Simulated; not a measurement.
# TiSe2Li, B3LYP5: a self-consistent calculation at fixed positions

Program: an electronic-structure code (development build), plane waves with its own PAW datasets. The cell is a known structure type with other elements put in, then strained and with its atoms displaced. It was generated, and needn't be a real material.

## Input

Lengths are in Å, energies in eV and positions fractional. Keys for the starting density, mixing and convergence are left out.

```yaml
crystal:
  lattice:
    - [1.768531, 3.185863, -0.022219]
    - [-1.788173, 3.197203, -0.02915]
    - [0.012399, -0.053056, 6.360803]
  atoms:
    - { symbol: Ti, position: [0.975404, 0.998956, 0.000677], spin: 1.0 }
    - { symbol: Se, position: [0.337144, 0.332546, 0.236569] }
    - { symbol: Se, position: [0.665158, 0.684088, 0.763422] }
    - { symbol: Li, position: [0.003334, 0.983407, 0.499072] }
kpoints:
  mp_grid: { grid: [6, 6, 3], shift: [0, 0, 0] }
magnetization:
  spin_polarized: true
scf:
  occupations: { method: cold, width: 0.0202 }
hamiltonian:
  pseudopotentials: { kind: paw }
  xc: b3lyp5
basis:
  ecutwfc: 420
```

## Result

- Free energy: -13663.9221 eV per cell, -3415.9805 eV per atom (its zero depends on the PAW datasets)
- Energy extrapolated to zero smearing: -13663.9221 eV per cell
- Valence electrons: 47
- k-points at the start of the run: 56
- Spin: collinear
- Total spin moment of the cell: about 1.0 μB

Electrons near each atom are the smooth valence density's integral over a sphere (radii in Å: Ti 1.40, Se 1.40, Li 1.40). The spheres may overlap, only waves up to 11 Å⁻¹ are summed, and the values aren't ionic charges. The spin moments are the program's own, from other spheres that don't overlap.

| Atom | Electrons | Spin moment, μB |
|---|---|---|
| Ti 1 | 10.94 | 0.79 |
| Se 2 | 15.29 | -0.01 |
| Se 3 | 15.28 | -0.01 |
| Li 4 | 2.74 | 0.01 |

Long-wave Fourier components of the smooth valence density, as the integral over the cell of the density times exp(-iG·r), in electrons:

| h k l | d, Å | Re | Im |
|---|---|---|---|
| 0 0 1 | 6.360 | 10.3 | -0.06 |
| 1 1 0 | 3.191 | -2.75 | 2.12 |
| 0 0 2 | 3.180 | -13.0 | -0.04 |
| 0 1 0 | 3.115 | -0.80 | 0.78 |
| 1 0 0 | 3.099 | -2.28 | 1.20 |
| 1 1 -1 | 2.871 | -13.7 | 2.17 |
| 1 1 1 | 2.834 | 21.9 | -0.08 |
| 0 1 -1 | 2.810 | 23.0 | -1.04 |
| 1 0 -1 | 2.791 | 21.9 | 1.01 |
| 0 1 1 | 2.785 | -14.3 | 0.83 |
| 1 0 1 | 2.781 | -13.7 | 1.21 |
| 1 1 -2 | 2.271 | 13.9 | 0.70 |
| 0 1 -2 | 2.238 | 17.4 | -0.31 |
| 1 1 2 | 2.234 | 18.6 | 0.28 |

This state isn't known to be the ground state.
